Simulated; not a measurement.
# Cs2Co2Cl6F, a composed functional: a self-consistent calculation at fixed positions

Program: an electronic-structure code (development build), plane waves with its own PAW datasets. The cell is a crystal's, with a point defect. It was generated, and needn't be a real material.

## Input

Lengths are in Å, energies in eV and positions fractional. Keys for the starting density, mixing and convergence are left out.

```yaml
crystal:
  lattice:
    - [7.593212, -0.028746, 0.025355]
    - [-3.821501, 6.499564, -0.082751]
    - [0.021235, -0.067764, 6.290477]
  atoms:
    - { symbol: Cs, position: [0.330579, 0.662365, 0.754648] }
    - { symbol: Cs, position: [0.659245, 0.341968, 0.246135] }
    - { symbol: Co, position: [0.991255, 1.7e-05, 0.006569] }
    - { symbol: Co, position: [0.994816, 0.998304, 0.488869] }
    - { symbol: Cl, position: [0.15811, 0.849558, 0.253161] }
    - { symbol: Cl, position: [0.313444, 0.147851, 0.731773] }
    - { symbol: Cl, position: [0.144408, 0.292404, 0.271862] }
    - { symbol: Cl, position: [0.838174, 0.136405, 0.742457] }
    - { symbol: Cl, position: [0.701068, 0.854822, 0.24877] }
    - { symbol: Cl, position: [0.8464, 0.689727, 0.742656] }
    - { symbol: F, position: [0.022818, 0.763455, 0.50109] }
kpoints:
  mp_grid: { grid: [3, 3, 3], shift: [0.0, 0.0, 0.0] }
magnetization:
  spin_polarized: false
scf:
  occupations: { method: gaussian, width: 0.0324 }
  lower_state_search: "off"
hamiltonian:
  pseudopotentials: { kind: paw }
  xc:
    exchange: { pbe: { weight: 1.0, kappa: 0.827, mu: 0.11 } }
    correlation: pbesol
basis:
  ecutwfc: 420
```

## Result

- Free energy: -28467.4861 eV per cell, -2587.9533 eV per atom (its zero depends on the PAW datasets)
- Energy extrapolated to zero smearing: -28467.4788 eV per cell
- Valence electrons: 101
- k-points at the start of the run: 14
- Spin: not polarised

Electrons near each atom are the smooth valence density's integral over a sphere (radii in Å: Cs 1.40, Co 1.39, Cl 1.28, F 0.96). The spheres may overlap, only waves up to 11 Å⁻¹ are summed, and the values aren't ionic charges.

| Atom | Electrons |
|---|---|
| Cs 1 | 6.67 |
| Cs 2 | 6.67 |
| Co 3 | 16.09 |
| Co 4 | 16.58 |
| Cl 5 | 6.31 |
| Cl 6 | 6.13 |
| Cl 7 | 6.18 |
| Cl 8 | 6.15 |
| Cl 9 | 6.17 |
| Cl 10 | 6.23 |
| F 11 | 6.78 |

Long-wave Fourier components of the smooth valence density, as its integral over the cell times exp(-iG·r), in electrons:

| h k l | d, Å | Re | Im |
|---|---|---|---|
| 1 -1 0 | 6.574 | 34.5 | -5.87 |
| 1 0 0 | 6.531 | 40.4 | 0.71 |
| 0 1 0 | 6.484 | 35.8 | 6.71 |
| 0 0 1 | 6.289 | -8.29 | -1.58 |
| 1 -1 1 | 4.583 | -2.45 | 4.32 |
| 0 1 -1 | 4.564 | 1.49 | -3.43 |
| 1 0 -1 | 4.542 | -8.59 | 4.07 |
| 1 0 1 | 4.519 | -4.86 | -0.03 |
| 1 -1 -1 | 4.507 | 1.41 | 8.99 |
| 0 1 1 | 4.467 | -3.24 | -6.85 |
| 2 -1 0 | 3.796 | 26.2 | -1.80 |
| 1 -2 0 | 3.769 | 22.1 | 2.45 |
| 1 1 0 | 3.744 | 28.9 | 7.41 |
| 2 -2 0 | 3.287 | 4.27 | 3.06 |

This state isn't known to be the ground state.
